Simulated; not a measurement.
# Mn, PBE: a self-consistent calculation at fixed positions

Program: an electronic-structure code (development build), plane waves with its own PAW datasets. The system is an isolated atom, molecule or cluster in a periodic box.

## Input

Lengths are in Å, energies in eV and positions fractional. Keys for the starting density, mixing and convergence are left out.

```yaml
crystal:
  lattice:
    - [8.530491, 0.0, 0.0]
    - [0.0, 8.530491, 0.0]
    - [0.0, 0.0, 8.530491]
  atoms:
    - { symbol: Mn, position: [0.5, 0.5, 0.5], spin: 5.0 }
kpoints:
  mp_grid: { grid: [1, 1, 1], shift: [0.0, 0.0, 0.0] }
magnetization:
  spin_polarized: true
scf:
  occupations: { method: fermi_dirac }
hamiltonian:
  pseudopotentials: { kind: paw }
  xc: pbe
basis:
  ecutwfc: 420
```

## Result

- Free energy: -3895.0077 eV per cell, -3895.0077 eV per atom (its zero depends on the PAW datasets)
- Energy extrapolated to zero smearing: -3894.9841 eV per cell
- Valence electrons: 15
- k-points at the start of the run: 1
- Spin: collinear
- Total spin moment of the cell: about 5.0 μB

Electrons near each atom are the smooth valence density's integral over a sphere (radii in Å: Mn 1.40). The spheres may overlap, only waves up to 11 Å⁻¹ are summed, and the values aren't ionic charges. The spin moments are the program's own, from other spheres that don't overlap.

| Atom | Electrons | Spin moment, μB |
|---|---|---|
| Mn 1 | 13.54 | 5.01 |

Long-wave Fourier components of the smooth valence density, as its integral over the cell times exp(-iG·r), in electrons:

| h k l | d, Å | Re | Im |
|---|---|---|---|
| 0 0 1 | 8.530 | -14.1 | 0.00 |
| 0 1 0 | 8.530 | -14.1 | 0.00 |
| 1 0 0 | 8.530 | -14.1 | 0.00 |
| 0 1 1 | 6.032 | 13.3 | 0.00 |
| 0 1 -1 | 6.032 | 13.3 | 0.00 |
| 1 0 1 | 6.032 | 13.3 | 0.00 |
| 1 0 -1 | 6.032 | 13.3 | 0.00 |
| 1 1 0 | 6.032 | 13.3 | 0.00 |
| 1 -1 0 | 6.032 | 13.3 | 0.00 |
| 1 1 1 | 4.925 | -12.6 | 0.00 |
| 1 1 -1 | 4.925 | -12.6 | 0.00 |
| 1 -1 1 | 4.925 | -12.6 | 0.00 |
| 1 -1 -1 | 4.925 | -12.6 | 0.00 |
| 0 0 2 | 4.265 | 12.1 | 0.00 |

This state isn't known to be the ground state.
